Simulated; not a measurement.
# O6Cu3LuBa2, a composed functional: a self-consistent calculation at fixed positions

Program: an electronic-structure code (development build), plane waves with its own PAW datasets. The cell is strained, with displaced atoms. It was generated, and needn't be a real material.

## Input

Lengths are in Å, energies in eV and positions fractional. Keys for the starting density, mixing and convergence are left out.

```yaml
crystal:
  lattice:
    - [3.912521, 0.016363, -0.02746]
    - [0.016363, 3.884143, -0.019747]
    - [-0.084677, -0.060894, 12.101285]
  atoms:
    - { symbol: O, position: [0.94782, 0.020643, 0.172705] }
    - { symbol: O, position: [0.951333, 0.075451, 0.868] }
    - { symbol: Cu, position: [0.998013, 0.982251, 0.356693] }
    - { symbol: Cu, position: [0.032709, 0.059689, 0.652286] }
    - { symbol: Lu, position: [0.456969, 0.47325, 0.496154] }
    - { symbol: Ba, position: [0.481161, 0.444171, 0.181513] }
    - { symbol: Ba, position: [0.502919, 0.463156, 0.802248] }
    - { symbol: Cu, position: [0.011847, 0.015575, 0.0089] }
    - { symbol: O, position: [0.018607, 0.451991, 0.375637] }
    - { symbol: O, position: [0.449849, 0.982628, 0.371721] }
    - { symbol: O, position: [0.045458, 0.484021, 0.617464] }
    - { symbol: O, position: [0.483671, 0.049286, 0.602303] }
kpoints:
  mp_grid: { grid: [5, 5, 2], shift: [0.0, 0.5, 0.5] }
magnetization:
  spin_polarized: false
scf:
  occupations: { method: fermi_dirac }
  lower_state_search: "off"
hamiltonian:
  pseudopotentials: { kind: paw }
  xc: { exchange: r2scan, correlation: pbe }
basis:
  ecutwfc: 500
```

## Result

- Free energy: -49979.5089 eV per cell, -4164.9591 eV per atom (its zero depends on the PAW datasets)
- Energy extrapolated to zero smearing: -49979.4753 eV per cell
- Valence electrons: 138
- k-points at the start of the run: 25
- Spin: not polarised

Electrons near each atom are the smooth valence density's integral over a sphere (radii in Å: O 0.95, Cu 1.40, Lu 1.40, Ba 1.40). The spheres may overlap, only waves up to 11 Å⁻¹ are summed, and the values aren't ionic charges.

| Atom | Electrons |
|---|---|
| O 1 | 5.67 |
| O 2 | 5.72 |
| Cu 3 | 19.33 |
| Cu 4 | 19.39 |
| Lu 5 | 22.99 |
| Ba 6 | 7.40 |
| Ba 7 | 7.42 |
| Cu 8 | 19.05 |
| O 9 | 5.73 |
| O 10 | 5.74 |
| O 11 | 5.80 |
| O 12 | 5.74 |

Long-wave Fourier components of the smooth valence density, as its integral over the cell times exp(-iG·r), in electrons:

| h k l | d, Å | Re | Im |
|---|---|---|---|
| 0 0 1 | 12.100 | -31.8 | -2.49 |
| 0 0 2 | 6.050 | 17.3 | -0.25 |
| 0 0 3 | 4.033 | 19.9 | -2.44 |
| 1 0 0 | 3.912 | 28.6 | -11.0 |
| 0 1 0 | 3.884 | 27.5 | -17.9 |
| 1 0 -1 | 3.738 | 15.9 | 11.1 |
| 0 1 -1 | 3.709 | 11.1 | 6.12 |
| 1 0 1 | 3.707 | 19.9 | 9.43 |
| 0 1 1 | 3.687 | 25.5 | 0.40 |
| 1 0 -2 | 3.306 | -5.37 | -5.71 |
| 0 1 -2 | 3.283 | -1.23 | -1.48 |
| 1 0 2 | 3.264 | -12.0 | -6.06 |
| 0 1 2 | 3.254 | -14.5 | -1.20 |
| 0 0 4 | 3.025 | -16.2 | 1.24 |

This state isn't known to be the ground state.
